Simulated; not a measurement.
# Rb2Te2Ru2, a composed functional: a self-consistent calculation at fixed positions

Program: an electronic-structure code (development build), plane waves with its own PAW datasets. The cell is a known structure type with other elements put in, at an estimated volume. It was generated, and needn't be a real material.

## Input

Lengths are in Å, energies in eV and positions fractional. Keys for the starting density, mixing and convergence are left out.

```yaml
crystal:
  lattice:
    - [4.638155, 0.0, 0.0]
    - [-2.319078, 4.016762, 0.0]
    - [0.0, 0.0, 10.280917]
  atoms:
    - { symbol: Rb, position: [0.0, 0.0, 0.0] }
    - { symbol: Rb, position: [0.0, 0.0, 0.5] }
    - { symbol: Te, position: [0.3333, 0.6667, 0.75] }
    - { symbol: Te, position: [0.6666, 0.3333, 0.25] }
    - { symbol: Ru, position: [0.3333, 0.6667, 0.25] }
    - { symbol: Ru, position: [0.6666, 0.3333, 0.75] }
kpoints:
  mp_grid: { grid: [5, 5, 2], shift: [0.0, 0.0, 0.0] }
magnetization:
  spin_polarized: false
scf:
  occupations: { method: fermi_dirac }
  lower_state_search: "off"
hamiltonian:
  pseudopotentials: { kind: paw }
  xc: { exchange: r2scan, correlation: pbe }
basis:
  ecutwfc: 500
```

## Result

- Free energy: -32323.2148 eV per cell, -5387.2025 eV per atom (its zero depends on the PAW datasets)
- Energy extrapolated to zero smearing: -32323.1052 eV per cell
- Valence electrons: 82
- k-points at the start of the run: 18
- Spin: not polarised

Electrons near each atom are the smooth valence density's integral over a sphere (radii in Å: Rb 1.40, Te 1.40, Ru 1.40). The spheres may overlap, only waves up to 11 Å⁻¹ are summed, and the values aren't ionic charges.

| Atom | Electrons |
|---|---|
| Rb 1 | 7.49 |
| Rb 2 | 7.49 |
| Te 3 | 14.18 |
| Te 4 | 14.18 |
| Ru 5 | 14.93 |
| Ru 6 | 14.93 |

Long-wave Fourier components of the smooth valence density, as its integral over the cell times exp(-iG·r), in electrons:

| h k l | d, Å | Re | Im |
|---|---|---|---|
| 0 0 2 | 5.141 | -39.5 | 0.00 |
| 0 1 0 | 4.017 | -12.3 | 0.00 |
| 1 0 0 | 4.017 | -12.3 | -0.01 |
| 1 -1 0 | 4.017 | -12.3 | -0.01 |
| 0 1 1 | 3.741 | 0.70 | 0.00 |
| 0 1 -1 | 3.741 | -0.70 | 0.00 |
| 1 0 1 | 3.741 | -0.70 | 0.00 |
| 1 0 -1 | 3.741 | 0.70 | 0.00 |
| 1 -1 1 | 3.741 | 0.70 | 0.00 |
| 1 -1 -1 | 3.741 | -0.70 | 0.00 |
| 0 1 2 | 3.165 | 28.8 | 0.00 |
| 0 1 -2 | 3.165 | 28.8 | 0.00 |
| 1 0 2 | 3.165 | 28.8 | 0.01 |
| 1 0 -2 | 3.165 | 28.8 | 0.01 |

This state isn't known to be the ground state.
